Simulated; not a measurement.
# Ca4Cu8O12, a composed functional: a self-consistent calculation at fixed positions

Program: an electronic-structure code (development build), plane waves with its own PAW datasets. The cell is strained, with displaced atoms. It was generated, and needn't be a real material.

## Input

Lengths are in Å, energies in eV and positions fractional. Keys for the starting density, mixing and convergence are left out.

```yaml
crystal:
  lattice:
    - [9.898742, 0.013816, 0.219127]
    - [0.005765, 4.087245, 0.071596]
    - [0.15439, 0.120895, 6.809036]
  atoms:
    - { symbol: Ca, position: [0.25024, 0.241313, 0.158867] }
    - { symbol: Ca, position: [0.248491, 0.225803, 0.670489] }
    - { symbol: Ca, position: [0.758892, 0.720081, 0.328904] }
    - { symbol: Ca, position: [0.762625, 0.759569, 0.828379] }
    - { symbol: Cu, position: [0.088619, 0.766822, 0.424134] }
    - { symbol: Cu, position: [0.07667, 0.740178, 0.915366] }
    - { symbol: Cu, position: [0.416294, 0.738178, 0.428656] }
    - { symbol: Cu, position: [0.424181, 0.752513, 0.941284] }
    - { symbol: Cu, position: [0.584298, 0.246798, 0.085948] }
    - { symbol: Cu, position: [0.582263, 0.258853, 0.571131] }
    - { symbol: Cu, position: [0.91989, 0.262054, 0.071918] }
    - { symbol: Cu, position: [0.914781, 0.234566, 0.576287] }
    - { symbol: O, position: [0.076112, 0.264498, 0.425847] }
    - { symbol: O, position: [0.077467, 0.259326, 0.927534] }
    - { symbol: O, position: [0.430538, 0.250535, 0.444386] }
    - { symbol: O, position: [0.422479, 0.254705, 0.94559] }
    - { symbol: O, position: [0.588241, 0.726366, 0.063536] }
    - { symbol: O, position: [0.580254, 0.747267, 0.568883] }
    - { symbol: O, position: [0.920629, 0.735407, 0.063023] }
    - { symbol: O, position: [0.916113, 0.751851, 0.597503] }
    - { symbol: O, position: [0.250525, 0.759812, 0.295128] }
    - { symbol: O, position: [0.246557, 0.749602, 0.796926] }
    - { symbol: O, position: [0.750637, 0.238934, 0.205367] }
    - { symbol: O, position: [0.741394, 0.258676, 0.708325] }
kpoints:
  mp_grid: { grid: [2, 5, 3], shift: [0.5, 0.0, 0.5] }
magnetization:
  spin_polarized: false
scf:
  occupations: { method: fermi_dirac }
  lower_state_search: "off"
hamiltonian:
  pseudopotentials: { kind: paw }
  xc: { exchange: rpw86, correlation: lyp }
basis:
  ecutwfc: 420
```

## Result

- Free energy: -67469.5856 eV per cell, -2811.2327 eV per atom (its zero depends on the PAW datasets)
- Energy extrapolated to zero smearing: -67469.4531 eV per cell
- Valence electrons: 264
- k-points at the start of the run: 15
- Spin: not polarised

Electrons near each atom are the smooth valence density's integral over a sphere (radii in Å: Ca 1.40, Cu 1.40, O 0.95). The spheres may overlap, only waves up to 11 Å⁻¹ are summed, and the values aren't ionic charges.

| Atom | Electrons |
|---|---|
| Ca 1 | 8.81 |
| Ca 2 | 8.78 |
| Ca 3 | 8.75 |
| Ca 4 | 8.92 |
| Cu 5 | 19.09 |
| Cu 6 | 19.42 |
| Cu 7 | 18.98 |
| Cu 8 | 18.91 |
| Cu 9 | 19.09 |
| Cu 10 | 19.38 |
| Cu 11 | 19.37 |
| Cu 12 | 19.14 |
| O 13 | 5.69 |
| O 14 | 5.73 |
| O 15 | 5.73 |
| O 16 | 5.71 |
| O 17 | 5.70 |
| O 18 | 5.67 |
| O 19 | 5.75 |
| O 20 | 5.70 |
| O 21 | 5.77 |
| O 22 | 5.73 |
| O 23 | 5.76 |
| O 24 | 5.75 |

Long-wave Fourier components of the smooth valence density, as its integral over the cell times exp(-iG·r), in electrons:

| h k l | d, Å | Re | Im |
|---|---|---|---|
| 1 0 0 | 9.891 | 0.84 | 1.71 |
| 0 0 1 | 6.801 | 0.94 | 0.09 |
| 1 0 1 | 5.725 | 0.46 | 4.91 |
| 1 0 -1 | 5.490 | 2.32 | -3.40 |
| 2 0 0 | 4.946 | 40.5 | 0.03 |
| 2 0 1 | 4.088 | 1.73 | 2.61 |
| 0 1 0 | 4.085 | -1.74 | -0.03 |
| 2 0 -1 | 3.917 | 3.16 | 1.00 |
| 1 1 0 | 3.778 | 38.5 | -1.59 |
| 1 -1 0 | 3.774 | -34.6 | -3.74 |
| 0 1 1 | 3.558 | -4.52 | 2.21 |
| 0 1 -1 | 3.449 | -1.13 | -0.89 |
| 0 0 2 | 3.400 | 67.1 | -3.32 |
| 1 1 1 | 3.374 | -11.2 | -2.48 |

This state isn't known to be the ground state.
